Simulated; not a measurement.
# NZr, a composed functional: a self-consistent calculation at fixed positions

Program: an electronic-structure code (development build), plane waves with its own PAW datasets. The cell matches entry 1538058 of the Crystallography Open Database, at 1.024 times its volume per atom.

## Input

Lengths are in Å, energies in eV and positions fractional. Keys for the starting density, mixing and convergence are left out.

```yaml
crystal:
  lattice:
    - [0.0, 2.30721206, 2.30721206]
    - [2.30721206, 0.0, 2.30721206]
    - [2.30721206, 2.30721206, 0.0]
  atoms:
    - { symbol: "N", position: [0.0, 0.0, 0.0] }
    - { symbol: Zr, position: [0.5, 0.5, 0.5] }
kpoints:
  mp_grid: { grid: [7, 7, 7], shift: [0.0, 0.0, 0.0] }
magnetization:
  spin_polarized: false
scf:
  occupations: { method: tetrahedron }
  lower_state_search: "off"
hamiltonian:
  pseudopotentials: { kind: paw }
  xc: { exchange: { slater: 0.35, pbe: 0.65 }, correlation: pbesol }
basis:
  ecutwfc: 420
```

## Result

- Free energy: -4521.4382 eV per cell, -2260.7191 eV per atom (its zero depends on the PAW datasets)
- Valence electrons: 17
- k-points at the start of the run: 20
- Spin: not polarised

Electrons near each atom are the smooth valence density's integral over a sphere (radii in Å: N 1.02, Zr 1.40). The spheres may overlap, only waves up to 11 Å⁻¹ are summed, and the values aren't ionic charges.

| Atom | Electrons |
|---|---|
| N 1 | 4.93 |
| Zr 2 | 10.31 |

Long-wave Fourier components of the smooth valence density, as its integral over the cell times exp(-iG·r), in electrons:

| h k l | d, Å | Re | Im |
|---|---|---|---|
| 0 0 1 | 2.664 | -2.02 | 0.00 |
| 0 1 0 | 2.664 | -2.02 | 0.00 |
| 1 0 0 | 2.664 | -2.02 | 0.00 |
| 1 1 1 | 2.664 | -2.02 | 0.00 |
| 0 1 1 | 2.307 | 6.71 | 0.00 |
| 1 0 1 | 2.307 | 6.71 | 0.00 |
| 1 1 0 | 2.307 | 6.71 | 0.00 |
| 1 2 1 | 1.631 | 3.18 | 0.00 |
| 2 1 1 | 1.631 | 3.18 | 0.00 |
| 0 1 -1 | 1.631 | 3.18 | 0.00 |
| 1 0 -1 | 1.631 | 3.18 | 0.00 |
| 1 1 2 | 1.631 | 3.18 | 0.00 |
| 1 -1 0 | 1.631 | 3.18 | 0.00 |
| 0 1 2 | 1.391 | -0.25 | 0.00 |

This state isn't known to be the ground state.
